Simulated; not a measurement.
# Se4In2Zn, r2SCAN: a self-consistent calculation at fixed positions

Program: an electronic-structure code (development build), plane waves with its own PAW datasets. The cell is a slab in vacuum. It was generated, and needn't be a real material.

## Input

Lengths are in Å, energies in eV and positions fractional. Keys for the starting density, mixing and convergence are left out.

```yaml
crystal:
  lattice:
    - [5.716175, 0.0, 0.0]
    - [2.98234, -6.401775, 0.0]
    - [0.0, 0.0, 14.284787]
  atoms:
    - { symbol: Se, position: [0.228579, 0.074073, 0.297407] }
    - { symbol: Se, position: [0.528829, 0.477325, 0.188606] }
    - { symbol: Se, position: [0.896808, 0.865717, 0.108013] }
    - { symbol: Se, position: [0.118876, 0.288142, 0.015358] }
    - { symbol: In, position: [0.674856, 0.763518, 0.24575] }
    - { symbol: Zn, position: [0.93637, 0.17224, 0.148779] }
    - { symbol: In, position: [0.358637, 0.367076, 0.335653] }
kpoints:
  mp_grid: { grid: [4, 3, 1], shift: [0.0, 0.5, 0.0] }
magnetization:
  spin_polarized: false
scf:
  occupations: { method: fermi_dirac }
  lower_state_search: "off"
hamiltonian:
  pseudopotentials: { kind: paw }
  xc: r2scan
basis:
  ecutwfc: 500
```

## Result

- Free energy: -36461.3216 eV per cell, -5208.7602 eV per atom (its zero depends on the PAW datasets)
- Energy extrapolated to zero smearing: -36461.1822 eV per cell
- Valence electrons: 102
- k-points at the start of the run: 7
- Spin: not polarised

Electrons near each atom are the smooth valence density's integral over a sphere (radii in Å: Se 1.40, In 1.40, Zn 1.40). The spheres may overlap, only waves up to 11 Å⁻¹ are summed, and the values aren't ionic charges.

| Atom | Electrons |
|---|---|
| Se 1 | 15.04 |
| Se 2 | 15.00 |
| Se 3 | 14.90 |
| Se 4 | 14.68 |
| In 5 | 11.34 |
| Zn 6 | 11.31 |
| In 7 | 11.39 |

Long-wave Fourier components of the smooth valence density, as the integral over the cell of the density times exp(-iG·r), in electrons:

| h k l | d, Å | Re | Im |
|---|---|---|---|
| 0 0 1 | 14.285 | 30.2 | -73.6 |
| 0 0 2 | 7.142 | -25.3 | -20.4 |
| 0 1 0 | 6.402 | 3.43 | -18.6 |
| 0 1 1 | 5.842 | -4.68 | -9.06 |
| 0 1 -1 | 5.842 | 8.00 | -2.08 |
| 1 1 0 | 5.257 | -4.31 | -7.70 |
| 1 0 0 | 5.181 | 7.72 | -7.28 |
| 1 1 1 | 4.933 | -4.29 | -5.97 |
| 1 1 -1 | 4.933 | 6.52 | 1.30 |
| 1 0 1 | 4.871 | 20.4 | 14.3 |
| 1 0 -1 | 4.871 | 22.5 | 3.41 |
| 0 1 2 | 4.767 | 7.22 | -10.8 |
| 0 1 -2 | 4.767 | -8.72 | -5.52 |
| 0 0 3 | 4.762 | 4.64 | 4.19 |

This state isn't known to be the ground state.
